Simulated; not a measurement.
# Cu4Zn2Si2S8, r2SCAN: a self-consistent calculation at fixed positions

Program: an electronic-structure code (development build), plane waves with its own PAW datasets. The cell is a slab in vacuum. It was generated, and needn't be a real material.

## Input

Lengths are in Å, energies in eV and positions fractional. Keys for the starting density, mixing and convergence are left out.

```yaml
crystal:
  lattice:
    - [8.866201, 0.0, 0.0]
    - [-0.008748, -7.436083, 0.0]
    - [0.0, 0.0, 11.90696]
  atoms:
    - { symbol: Cu, position: [0.325083, 0.249099, 0.110312] }
    - { symbol: Cu, position: [0.867147, 0.246617, 0.053784] }
    - { symbol: Cu, position: [0.324635, 0.748345, 0.114425] }
    - { symbol: Cu, position: [0.879273, 0.724804, 0.049143] }
    - { symbol: Zn, position: [0.608375, 0.989887, 0.242178] }
    - { symbol: Zn, position: [0.032887, 0.516749, 0.293258] }
    - { symbol: Si, position: [0.068282, 0.006026, 0.277203] }
    - { symbol: Si, position: [0.630757, 0.493242, 0.248719] }
    - { symbol: S, position: [0.444523, 0.022433, 0.066466] }
    - { symbol: S, position: [0.838677, 0.517595, 0.172378] }
    - { symbol: S, position: [0.905008, 0.009665, 0.146881] }
    - { symbol: S, position: [0.464224, 0.499598, 0.11156] }
    - { symbol: S, position: [0.61791, 0.262545, 0.331291] }
    - { symbol: S, position: [0.185447, 0.252884, 0.291297] }
    - { symbol: S, position: [0.612194, 0.755047, 0.315779] }
    - { symbol: S, position: [0.168238, 0.774298, 0.271206] }
kpoints:
  mp_grid: { grid: [2, 3, 1], shift: [0.0, 0.0, 0.0] }
magnetization:
  spin_polarized: false
scf:
  occupations: { method: fermi_dirac }
  lower_state_search: "off"
hamiltonian:
  pseudopotentials: { kind: paw }
  xc: r2scan
basis:
  ecutwfc: 500
```

## Result

- Free energy: -41701.1220 eV per cell, -2606.3201 eV per atom (its zero depends on the PAW datasets)
- Energy extrapolated to zero smearing: -41701.0541 eV per cell
- Valence electrons: 156
- k-points at the start of the run: 4
- Spin: not polarised

Electrons near each atom are the smooth valence density's integral over a sphere (radii in Å: Cu 1.40, Zn 1.40, Si 1.40, S 1.32). The spheres may overlap, only waves up to 11 Å⁻¹ are summed, and the values aren't ionic charges.

| Atom | Electrons |
|---|---|
| Cu 1 | 18.73 |
| Cu 2 | 18.38 |
| Cu 3 | 18.49 |
| Cu 4 | 18.32 |
| Zn 5 | 11.59 |
| Zn 6 | 11.26 |
| Si 7 | 4.02 |
| Si 8 | 4.32 |
| S 9 | 5.42 |
| S 10 | 5.70 |
| S 11 | 5.58 |
| S 12 | 5.49 |
| S 13 | 5.55 |
| S 14 | 5.39 |
| S 15 | 5.72 |
| S 16 | 5.64 |

Long-wave Fourier components of the smooth valence density, as its integral over the cell times exp(-iG·r), in electrons:

| h k l | d, Å | Re | Im |
|---|---|---|---|
| 0 0 1 | 11.907 | 68.8 | -103 |
| 1 0 0 | 8.866 | 4.99 | 1.44 |
| 0 1 0 | 7.436 | -1.78 | 0.80 |
| 1 0 1 | 7.111 | 0.70 | 3.08 |
| 1 0 -1 | 7.111 | 10.5 | -1.02 |
| 0 1 1 | 6.307 | 3.67 | 1.35 |
| 0 1 -1 | 6.307 | 0.48 | -1.61 |
| 0 0 2 | 5.954 | -6.38 | -56.4 |
| 1 -1 0 | 5.701 | -13.9 | -0.80 |
| 1 1 0 | 5.694 | -13.4 | 3.84 |
| 1 -1 1 | 5.142 | 2.81 | 8.46 |
| 1 -1 -1 | 5.142 | -2.26 | -15.6 |
| 1 1 1 | 5.137 | 5.35 | 10.3 |
| 1 1 -1 | 5.137 | -2.80 | -12.6 |

This state isn't known to be the ground state.
